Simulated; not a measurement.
# Co4Ga4, LDA with spin-orbit coupling: a self-consistent calculation at fixed positions

Program: an electronic-structure code (development build), plane waves with its own PAW datasets. The cell is strained, with displaced atoms. It was generated, and needn't be a real material.

## Input

Lengths are in Å, energies in eV and positions fractional. Keys for the starting density, mixing and convergence are left out.

```yaml
crystal:
  lattice:
    - [5.686339, -0.003538, 0.00357]
    - [-0.003538, 5.678053, 0.007992]
    - [0.001785, 0.003996, 2.844966]
  atoms:
    - { symbol: Co, position: [0.01708, 0.983979, 0.955315] }
    - { symbol: Co, position: [0.016297, 0.513852, 0.024271] }
    - { symbol: Co, position: [0.503203, 0.03681, 0.001605] }
    - { symbol: Co, position: [0.492981, 0.504035, 0.986698] }
    - { symbol: Ga, position: [0.257807, 0.199192, 0.518872] }
    - { symbol: Ga, position: [0.262898, 0.721411, 0.527667] }
    - { symbol: Ga, position: [0.721692, 0.230526, 0.490359] }
    - { symbol: Ga, position: [0.731514, 0.728452, 0.471034] }
kpoints:
  mp_grid: { grid: [3, 3, 6], shift: [0.5, 0.0, 0.5] }
magnetization:
  noncollinear: true
  spin_orbit: true
scf:
  occupations: { method: fermi_dirac }
hamiltonian:
  pseudopotentials: { kind: paw_fr }
  xc: lda
basis:
  ecutwfc: 420
```

## Result

- Free energy: -35081.5826 eV per cell, -4385.1978 eV per atom (its zero depends on the PAW datasets)
- Energy extrapolated to zero smearing: -35081.5085 eV per cell
- Valence electrons: 120
- k-points at the start of the run: 27
- Spin: spinor wavefunctions, with every site's spin moment under 0.01 μB

Electrons near each atom are the smooth valence density's integral over a sphere (radii in Å: Co 1.39, Ga 1.40). The spheres may overlap, only waves up to 11 Å⁻¹ are summed, and the values aren't ionic charges.

| Atom | Electrons |
|---|---|
| Co 1 | 17.04 |
| Co 2 | 16.92 |
| Co 3 | 17.51 |
| Co 4 | 17.25 |
| Ga 5 | 12.88 |
| Ga 6 | 12.76 |
| Ga 7 | 12.68 |
| Ga 8 | 12.51 |

Long-wave Fourier components of the smooth valence density, as its integral over the cell times exp(-iG·r), in electrons:

| h k l | d, Å | Re | Im |
|---|---|---|---|
| 1 0 0 | 5.686 | -5.03 | -3.85 |
| 0 1 0 | 5.678 | 0.98 | 0.12 |
| 1 -1 0 | 4.020 | -0.36 | -6.62 |
| 1 1 0 | 4.015 | 0.90 | 5.19 |
| 0 0 1 | 2.845 | 13.6 | 2.92 |
| 2 0 0 | 2.843 | 14.3 | -7.43 |
| 0 2 0 | 2.839 | 15.1 | -18.9 |
| 0 1 1 | 2.546 | -1.32 | 3.72 |
| 1 0 1 | 2.546 | 7.36 | -1.82 |
| 2 -1 0 | 2.543 | -0.08 | -0.92 |
| 1 0 -1 | 2.543 | -1.86 | -3.20 |
| 1 -2 0 | 2.541 | 7.51 | -11.3 |
| 2 1 0 | 2.541 | -2.48 | -2.41 |
| 0 1 -1 | 2.541 | -1.90 | -4.39 |

This state isn't known to be the ground state.
